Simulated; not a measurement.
# Bi2Pd2Cl2, PBE: a self-consistent calculation at fixed positions

Program: an electronic-structure code (development build), plane waves with its own PAW datasets. The cell is a known structure type with other elements put in, at an estimated volume. It was generated, and needn't be a real material.

## Input

Lengths are in Å, energies in eV and positions fractional. Keys for the starting density, mixing and convergence are left out.

```yaml
crystal:
  lattice:
    - [3.99546915, 0.0, 0.0]
    - [0.0, 3.99546915, 0.0]
    - [0.0, 0.0, 7.5698215]
  atoms:
    - { symbol: Bi, position: [0.0, 0.5, 0.171] }
    - { symbol: Bi, position: [0.5, 0.0, 0.829] }
    - { symbol: Pd, position: [0.0, 0.0, 0.0] }
    - { symbol: Pd, position: [0.5, 0.5, 0.0] }
    - { symbol: Cl, position: [0.0, 0.5, 0.65] }
    - { symbol: Cl, position: [0.5, 0.0, 0.35] }
kpoints:
  mp_grid: { grid: [5, 5, 3], shift: [0.0, 0.0, 0.5] }
magnetization:
  spin_polarized: false
scf:
  occupations: { method: methfessel_paxton, width: 0.0216 }
  lower_state_search: "off"
hamiltonian:
  pseudopotentials: { kind: paw }
  xc: pbe
basis:
  ecutwfc: 420
```

## Result

- Free energy: -40893.4409 eV per cell, -6815.5735 eV per atom (its zero depends on the PAW datasets)
- Energy extrapolated to zero smearing: -40893.4408 eV per cell
- Valence electrons: 80
- k-points at the start of the run: 12
- Spin: not polarised

Electrons near each atom are the smooth valence density's integral over a sphere (radii in Å: Bi 1.40, Pd 1.40, Cl 1.28). The spheres may overlap, only waves up to 11 Å⁻¹ are summed, and the values aren't ionic charges.

| Atom | Electrons |
|---|---|
| Bi 1 | 13.41 |
| Bi 2 | 13.41 |
| Pd 3 | 18.19 |
| Pd 4 | 18.19 |
| Cl 5 | 6.15 |
| Cl 6 | 6.15 |

Long-wave Fourier components of the smooth valence density, as its integral over the cell times exp(-iG·r), in electrons:

| h k l | d, Å | Re | Im |
|---|---|---|---|
| 0 0 1 | 7.570 | 38.5 | 0.00 |
| 0 0 2 | 3.785 | 13.7 | 0.00 |
| 0 1 1 | 3.534 | 0.00 | 9.18 |
| 0 1 -1 | 3.534 | 0.00 | -9.18 |
| 1 0 1 | 3.534 | 0.00 | -9.18 |
| 1 0 -1 | 3.534 | 0.00 | 9.18 |
| 1 1 0 | 2.825 | 0.99 | 0.00 |
| 1 -1 0 | 2.825 | 0.99 | 0.00 |
| 0 1 2 | 2.748 | 0.00 | 17.7 |
| 0 1 -2 | 2.748 | 0.00 | -17.7 |
| 1 0 2 | 2.748 | 0.00 | -17.7 |
| 1 0 -2 | 2.748 | 0.00 | 17.7 |
| 1 1 1 | 2.647 | 17.8 | 0.00 |
| 1 1 -1 | 2.647 | 17.8 | 0.00 |

This state isn't known to be the ground state.
